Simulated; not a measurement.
# O4Ho3Se2, PBE: a self-consistent calculation at fixed positions

Program: an electronic-structure code (development build), plane waves with its own PAW datasets. The cell is a crystal's, with a point defect. It was generated, and needn't be a real material.

## Input

Lengths are in Å, energies in eV and positions fractional. Keys for the starting density, mixing and convergence are left out.

```yaml
crystal:
  lattice:
    - [5.834917, 3.365364, -0.090633]
    - [-1.887395, 3.265637, 0.006663]
    - [-0.086459, -0.036244, 6.773342]
  atoms:
    - { symbol: O, position: [0.151577, 0.479591, 0.612683] }
    - { symbol: O, position: [0.683464, 0.003488, 0.613873] }
    - { symbol: O, position: [0.328627, 0.002397, 0.366336] }
    - { symbol: O, position: [0.846593, 0.497946, 0.390581] }
    - { symbol: Ho, position: [0.165168, 0.501849, 0.284521] }
    - { symbol: Ho, position: [0.352858, 0.977051, 0.708801] }
    - { symbol: Ho, position: [0.831011, 0.515922, 0.726981] }
    - { symbol: Se, position: [0.997671, 0.012404, 0.997251] }
    - { symbol: Se, position: [0.513509, 0.537506, 0.998468] }
kpoints:
  mp_grid: { grid: [3, 5, 3], shift: [0.0, 0.0, 0.5] }
magnetization:
  spin_polarized: false
scf:
  occupations: { method: fermi_dirac }
  lower_state_search: "off"
hamiltonian:
  pseudopotentials: { kind: paw }
  xc: pbe
basis:
  ecutwfc: 420
```

## Result

- Free energy: -47165.8432 eV per cell, -5240.6492 eV per atom (its zero depends on the PAW datasets)
- Energy extrapolated to zero smearing: -47164.9692 eV per cell
- Valence electrons: 119
- k-points at the start of the run: 23
- Spin: not polarised

Electrons near each atom are the smooth valence density's integral over a sphere (radii in Å: O 0.95, Ho 1.40, Se 1.40). The spheres may overlap, only waves up to 11 Å⁻¹ are summed, and the values aren't ionic charges.

| Atom | Electrons |
|---|---|
| O 1 | 5.60 |
| O 2 | 5.53 |
| O 3 | 5.56 |
| O 4 | 5.39 |
| Ho 5 | 19.03 |
| Ho 6 | 18.93 |
| Ho 7 | 19.04 |
| Se 8 | 15.02 |
| Se 9 | 14.90 |

Long-wave Fourier components of the smooth valence density, as its integral over the cell times exp(-iG·r), in electrons:

| h k l | d, Å | Re | Im |
|---|---|---|---|
| 0 0 1 | 6.771 | 0.85 | 18.3 |
| 1 0 0 | 6.734 | 8.93 | -13.0 |
| 1 0 -1 | 4.841 | 15.3 | 14.7 |
| 1 0 1 | 4.711 | -18.7 | -4.26 |
| 0 1 0 | 3.772 | -15.0 | 4.97 |
| 0 0 2 | 3.386 | -14.8 | -4.40 |
| 2 0 0 | 3.367 | -4.67 | 12.3 |
| 0 1 1 | 3.300 | -0.70 | 14.8 |
| 1 -1 0 | 3.292 | -9.75 | -7.71 |
| 0 1 -1 | 3.290 | 5.13 | -11.4 |
| 1 1 0 | 3.290 | -9.91 | -16.4 |
| 1 0 -2 | 3.058 | -8.21 | 6.17 |
| 2 0 -1 | 3.048 | 57.0 | 0.13 |
| 1 0 2 | 2.992 | -0.87 | 15.4 |

This state isn't known to be the ground state.
